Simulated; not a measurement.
# PrC2, r2SCAN: a self-consistent calculation at fixed positions

Program: an electronic-structure code (development build), plane waves with its own PAW datasets. The cell is a known structure type with other elements put in, then strained and with its atoms displaced. It was generated, and needn't be a real material.

## Input

Lengths are in Å, energies in eV and positions fractional. Keys for the starting density, mixing and convergence are left out.

```yaml
crystal:
  lattice:
    - [-0.007539, 3.978289, -0.013177]
    - [3.962378, -0.007539, -0.004781]
    - [1.981414, 1.996382, -3.326894]
  atoms:
    - { symbol: Pr, position: [0.99633, 0.00225, 0.008049], spin: 2.0 }
    - { symbol: C, position: [0.381807, 0.40923, 0.20505], spin: 0.0 }
    - { symbol: C, position: [0.565881, 0.572533, 0.835965], spin: 0.0 }
kpoints:
  mp_grid: { grid: [5, 5, 5], shift: [0.0, 0.0, 0.5] }
magnetization:
  spin_polarized: true
scf:
  occupations: { method: fermi_dirac, width: 0.0717 }
hamiltonian:
  pseudopotentials: { kind: paw }
  xc: r2scan
basis:
  ecutwfc: 500
```

## Result

- Free energy: -7452.8185 eV per cell, -2484.2728 eV per atom (its zero depends on the PAW datasets)
- Energy extrapolated to zero smearing: -7452.7975 eV per cell
- Valence electrons: 21
- k-points at the start of the run: 63
- Spin: collinear
- Total spin moment of the cell: about 2.5 μB

Electrons near each atom are the smooth valence density's integral over a sphere (radii in Å: Pr 1.40, C 1.06). The spheres may overlap, only waves up to 11 Å⁻¹ are summed, and the values aren't ionic charges. The spin moments are the program's own, from other spheres that don't overlap.

| Atom | Electrons | Spin moment, μB |
|---|---|---|
| Pr 1 | 10.37 | 2.24 |
| C 2 | 4.35 | 0.00 |
| C 3 | 4.34 | 0.00 |

Long-wave Fourier components of the smooth valence density, as its integral over the cell times exp(-iG·r), in electrons:

| h k l | d, Å | Re | Im |
|---|---|---|---|
| 1 0 1 | 3.422 | 2.16 | -0.35 |
| 0 1 1 | 3.406 | 2.35 | -0.13 |
| 1 0 0 | 3.402 | 2.18 | -0.59 |
| 0 1 0 | 3.398 | 1.93 | -0.36 |
| 0 0 1 | 3.318 | 8.29 | -0.57 |
| 1 -1 0 | 2.813 | 9.68 | 0.68 |
| 1 1 1 | 2.802 | 9.63 | 0.21 |
| 1 -1 1 | 2.149 | 4.38 | -0.07 |
| 1 1 2 | 2.147 | 3.99 | -0.32 |
| 1 -1 -1 | 2.142 | 3.94 | 0.48 |
| 1 1 0 | 2.134 | 4.29 | 0.31 |
| 2 0 1 | 1.989 | 4.84 | 0.48 |
| 0 2 1 | 1.981 | 4.80 | -0.22 |
| 1 0 2 | 1.939 | 2.62 | -0.21 |

This state isn't known to be the ground state. An open f shell has many self-consistent states, and a run often ends in a higher one.
